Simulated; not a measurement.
# Cu2P2Th, B3LYP5: a self-consistent calculation at fixed positions

Program: an electronic-structure code (development build), plane waves with its own PAW datasets. The cell is a crystal's, with a point defect. It was generated, and needn't be a real material.

## Input

Lengths are in Å, energies in eV and positions fractional. Keys for the starting density, mixing and convergence are left out.

```yaml
crystal:
  lattice:
    - [2.06467, 3.598465, 0.072753]
    - [-2.057664, 3.59442, -0.004323]
    - [0.123785, 0.063451, 6.466153]
  atoms:
    - { symbol: Cu, position: [0.343001, 0.331542, 0.252576], spin: 1.0 }
    - { symbol: P, position: [0.666286, 0.659314, 0.759843] }
    - { symbol: Cu, position: [0.292683, 0.336958, 0.632518], spin: 1.0 }
    - { symbol: P, position: [0.753449, 0.669624, 0.354076] }
    - { symbol: Th, position: [0.994676, 0.017683, 0.009275] }
kpoints:
  mp_grid: { grid: [3, 3, 2], shift: [0, 0, 0] }
magnetization:
  spin_polarized: true
scf:
  occupations: { method: fermi_dirac }
hamiltonian:
  pseudopotentials: { kind: paw }
  xc: b3lyp5
basis:
  ecutwfc: 420
```

## Result

The hybrid ran on the mesh above. Its free energy and density were then corrected to a 5×5×3 mesh, by adding the change that a BLYP run showed between the two meshes.

- Free energy: -28013.4443 eV per cell, -5602.6889 eV per atom (its zero depends on the PAW datasets)
- Valence electrons: 60
- k-points at the start of the run: 10
- Spin: collinear, with every site's spin moment under 0.01 μB

Electrons near each atom are the smooth valence density's integral over a sphere (radii in Å: Cu 1.40, P 1.39, Th 1.40). The spheres may overlap, only waves up to 11 Å⁻¹ are summed, and the values aren't ionic charges.

| Atom | Electrons |
|---|---|
| Cu 1 | 19.00 |
| P 2 | 4.70 |
| Cu 3 | 18.53 |
| P 4 | 4.54 |
| Th 5 | 8.53 |

Long-wave Fourier components of the smooth valence density, as its integral over the cell times exp(-iG·r), in electrons:

| h k l | d, Å | Re | Im |
|---|---|---|---|
| 0 0 1 | 6.462 | -5.37 | -4.34 |
| 1 1 0 | 3.596 | -16.1 | 21.6 |
| 1 0 0 | 3.577 | -8.84 | -23.4 |
| 0 1 0 | 3.573 | -13.3 | -23.4 |
| 0 0 2 | 3.231 | -14.8 | -12.7 |
| 1 0 1 | 3.187 | 4.95 | 13.0 |
| 1 1 1 | 3.168 | 18.5 | -7.94 |
| 0 1 -1 | 3.158 | 13.8 | 6.37 |
| 1 1 -1 | 3.117 | 5.61 | -6.85 |
| 0 1 1 | 3.096 | 5.84 | 8.41 |
| 1 0 -1 | 3.075 | 8.41 | 4.89 |
| 1 0 2 | 2.450 | -3.07 | 14.0 |
| 1 1 2 | 2.427 | 19.5 | -4.07 |
| 0 1 -2 | 2.425 | 21.7 | 5.36 |

This state isn't known to be the ground state.
